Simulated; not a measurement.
# W2Cl2O4H4, a composed functional: a self-consistent calculation at fixed positions

Program: an electronic-structure code (development build), plane waves with its own PAW datasets. The cell is a known structure type with other elements put in, at an estimated volume. It was generated, and needn't be a real material.

## Input

Lengths are in Å, energies in eV and positions fractional. Keys for the starting density, mixing and convergence are left out.

```yaml
crystal:
  lattice:
    - [5.893156, 0.0, 0.0]
    - [0.0, 3.552907, 0.0]
    - [-2.21088, 0.0, 5.983844]
  atoms:
    - { symbol: W, position: [0.29844, 0.25, 0.1233] }
    - { symbol: W, position: [0.70156, 0.75, 0.8767] }
    - { symbol: Cl, position: [0.2416, 0.75, 0.4347] }
    - { symbol: Cl, position: [0.7584, 0.25, 0.5653] }
    - { symbol: O, position: [0.1009, 0.75, 0.9135] }
    - { symbol: O, position: [0.8991, 0.25, 0.0865] }
    - { symbol: H, position: [0.1189, 0.75, 0.773] }
    - { symbol: H, position: [0.8811, 0.25, 0.227] }
    - { symbol: O, position: [0.5619, 0.75, 0.1646] }
    - { symbol: O, position: [0.4381, 0.25, 0.8354] }
    - { symbol: H, position: [0.687, 0.75, 0.3042] }
    - { symbol: H, position: [0.313, 0.25, 0.6958] }
kpoints:
  mp_grid: { grid: [3, 5, 3], shift: [0.0, 0.0, 0.0] }
magnetization:
  spin_polarized: false
scf:
  occupations: { method: tetrahedron }
  lower_state_search: "off"
hamiltonian:
  pseudopotentials: { kind: paw }
  xc: { exchange: { slater: 0.79, b88: 0.21 }, correlation: lyp }
basis:
  ecutwfc: 420
```

## Result

- Free energy: -24566.6748 eV per cell, -2047.2229 eV per atom (its zero depends on the PAW datasets)
- Valence electrons: 70
- k-points at the start of the run: 15
- Spin: not polarised

Electrons near each atom are the smooth valence density's integral over a sphere (radii in Å: W 1.40, Cl 1.28, O 0.95, H 0.66). The spheres may overlap, only waves up to 11 Å⁻¹ are summed, and the values aren't ionic charges.

| Atom | Electrons |
|---|---|
| W 1 | 12.09 |
| W 2 | 12.09 |
| Cl 3 | 6.18 |
| Cl 4 | 6.18 |
| O 5 | 5.83 |
| O 6 | 5.83 |
| H 7 | 1.12 |
| H 8 | 1.12 |
| O 9 | 5.83 |
| O 10 | 5.83 |
| H 11 | 1.12 |
| H 12 | 1.12 |

Long-wave Fourier components of the smooth valence density, as its integral over the cell times exp(-iG·r), in electrons:

| h k l | d, Å | Re | Im |
|---|---|---|---|
| 0 0 1 | 5.984 | 20.6 | 0.00 |
| 1 0 0 | 5.528 | -6.88 | 0.00 |
| 1 0 -1 | 5.019 | 7.17 | 0.00 |
| 1 0 1 | 3.501 | -8.20 | 0.00 |
| 1 0 -2 | 3.123 | 8.76 | 0.00 |
| 0 1 1 | 3.055 | -4.46 | 0.00 |
| 0 1 -1 | 3.055 | 4.46 | 0.00 |
| 0 0 2 | 2.992 | 3.20 | 0.00 |
| 1 1 0 | 2.989 | -5.30 | 0.00 |
| 1 -1 0 | 2.989 | 5.30 | 0.00 |
| 2 0 -1 | 2.925 | -1.47 | 0.00 |
| 1 1 -1 | 2.900 | -4.20 | 0.00 |
| 1 -1 -1 | 2.900 | 4.20 | 0.00 |
| 2 0 0 | 2.764 | -8.91 | 0.00 |

This state isn't known to be the ground state.
